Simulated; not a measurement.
# SmSi2Ru2, PBE: a self-consistent calculation at fixed positions

Program: an electronic-structure code (development build), plane waves with its own PAW datasets. The cell is strained, with displaced atoms. It was generated, and needn't be a real material.

## Input

Lengths are in Å, energies in eV and positions fractional. Keys for the starting density, mixing and convergence are left out.

```yaml
crystal:
  lattice:
    - [-0.094622, 4.208124, -0.026969]
    - [4.171895, -0.094622, 0.049842]
    - [1.980919, 2.087982, -4.922264]
  atoms:
    - { symbol: Sm, position: [0.000577, 0.012279, 0.003972], spin: 5.0 }
    - { symbol: Si, position: [0.355672, 0.413901, 0.239617], spin: 0.0 }
    - { symbol: Si, position: [0.614005, 0.599042, 0.711932], spin: 0.0 }
    - { symbol: Ru, position: [0.722977, 0.227288, 0.502769], spin: 2.0 }
    - { symbol: Ru, position: [0.221835, 0.772387, 0.490235], spin: 2.0 }
kpoints:
  mp_grid: { grid: [5, 5, 4], shift: [0.5, 0.5, 0.0] }
magnetization:
  spin_polarized: true
scf:
  occupations: { method: fermi_dirac }
hamiltonian:
  pseudopotentials: { kind: paw }
  xc: pbe
basis:
  ecutwfc: 420
```

## Result

- Free energy: -21277.0169 eV per cell, -4255.4034 eV per atom (its zero depends on the PAW datasets)
- Energy extrapolated to zero smearing: -21276.8636 eV per cell
- Valence electrons: 56
- k-points at the start of the run: 51
- Spin: collinear
- Total spin moment of the cell: about 5.7 μB

Electrons near each atom are the smooth valence density's integral over a sphere (radii in Å: Sm 1.40, Si 1.40, Ru 1.40). The spheres may overlap, only waves up to 11 Å⁻¹ are summed, and the values aren't ionic charges. The spin moments are the program's own, from other spheres that don't overlap.

| Atom | Electrons | Spin moment, μB |
|---|---|---|
| Sm 1 | 13.75 | 5.46 |
| Si 2 | 3.74 | 0.00 |
| Si 3 | 4.04 | 0.00 |
| Ru 4 | 15.44 | -0.04 |
| Ru 5 | 15.41 | -0.04 |

Long-wave Fourier components of the smooth valence density, as its integral over the cell times exp(-iG·r), in electrons:

| h k l | d, Å | Re | Im |
|---|---|---|---|
| 0 0 1 | 4.932 | -14.5 | -0.95 |
| 1 0 1 | 3.885 | 7.33 | -1.15 |
| 0 1 0 | 3.872 | 10.9 | -0.71 |
| 1 0 0 | 3.851 | 8.23 | -0.28 |
| 0 1 1 | 3.808 | 6.51 | -1.34 |
| 1 -1 0 | 3.029 | -8.14 | -2.39 |
| 1 1 1 | 2.896 | -8.08 | -4.14 |
| 0 1 -1 | 2.611 | 5.34 | -0.48 |
| 1 -1 1 | 2.611 | 23.8 | 3.62 |
| 1 0 2 | 2.605 | 9.84 | 0.32 |
| 1 0 -1 | 2.575 | 8.98 | 0.19 |
| 0 1 2 | 2.553 | 9.34 | -0.59 |
| 1 -1 -1 | 2.552 | 22.9 | 3.15 |
| 1 1 0 | 2.506 | 22.8 | 2.16 |

This state isn't known to be the ground state. An open f shell has many self-consistent states, and a run often ends in a higher one.
